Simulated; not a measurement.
# O2Bi2F2Ba2, PBEsol: a self-consistent calculation at fixed positions

Program: an electronic-structure code (development build), plane waves with its own PAW datasets. The cell is a known structure type with other elements put in, then strained and with its atoms displaced. It was generated, and needn't be a real material.

## Input

Lengths are in Å, energies in eV and positions fractional. Keys for the starting density, mixing and convergence are left out.

```yaml
crystal:
  lattice:
    - [2.798474, 2.888274, 0.001123]
    - [2.718207, -2.808006, 0.025022]
    - [-0.066287, 0.060594, -14.202847]
  atoms:
    - { symbol: O, position: [0.251168, 0.257249, 0.00181] }
    - { symbol: O, position: [0.749364, 0.783564, 0.998109] }
    - { symbol: Bi, position: [0.232352, 0.73309, 0.898816] }
    - { symbol: Bi, position: [0.699505, 0.251723, 0.095511] }
    - { symbol: F, position: [0.280869, 0.253733, 0.494244] }
    - { symbol: F, position: [0.684619, 0.736022, 0.50088] }
    - { symbol: Ba, position: [0.272125, 0.709652, 0.592754] }
    - { symbol: Ba, position: [0.680892, 0.281936, 0.387512] }
kpoints:
  mp_grid: { grid: [5, 5, 2], shift: [0.5, 0.5, 0.5] }
magnetization:
  spin_polarized: false
scf:
  occupations: { method: fermi_dirac }
  lower_state_search: "off"
hamiltonian:
  pseudopotentials: { kind: paw }
  xc: pbesol
basis:
  ecutwfc: 420
```

## Result

- Free energy: -38932.4849 eV per cell, -4866.5606 eV per atom (its zero depends on the PAW datasets)
- Energy extrapolated to zero smearing: -38932.4146 eV per cell
- Valence electrons: 76
- k-points at the start of the run: 25
- Spin: not polarised

Electrons near each atom are the smooth valence density's integral over a sphere (radii in Å: O 0.95, Bi 1.40, F 0.96, Ba 1.40). The spheres may overlap, only waves up to 11 Å⁻¹ are summed, and the values aren't ionic charges.

| Atom | Electrons |
|---|---|
| O 1 | 5.53 |
| O 2 | 5.51 |
| Bi 3 | 12.56 |
| Bi 4 | 12.63 |
| F 5 | 6.79 |
| F 6 | 6.80 |
| Ba 7 | 7.60 |
| Ba 8 | 7.49 |

Long-wave Fourier components of the smooth valence density, as its integral over the cell times exp(-iG·r), in electrons:

| h k l | d, Å | Re | Im |
|---|---|---|---|
| 0 0 1 | 14.202 | 6.66 | -0.72 |
| 0 0 2 | 7.101 | 37.6 | 1.30 |
| 0 0 3 | 4.734 | -3.99 | -0.14 |
| 1 0 0 | 4.020 | -8.61 | -1.32 |
| 0 1 0 | 3.906 | -3.25 | -0.18 |
| 1 0 -1 | 3.869 | -12.1 | -2.36 |
| 1 0 1 | 3.867 | 20.2 | 4.31 |
| 0 1 -1 | 3.778 | 19.3 | -0.12 |
| 0 1 1 | 3.754 | -14.5 | -1.25 |
| 0 0 4 | 3.550 | -0.13 | -2.16 |
| 1 0 -2 | 3.499 | -13.7 | -3.25 |
| 1 0 2 | 3.497 | 4.11 | 1.23 |
| 0 1 -2 | 3.441 | 7.76 | 0.88 |
| 0 1 2 | 3.404 | -9.26 | -0.34 |

This state isn't known to be the ground state.
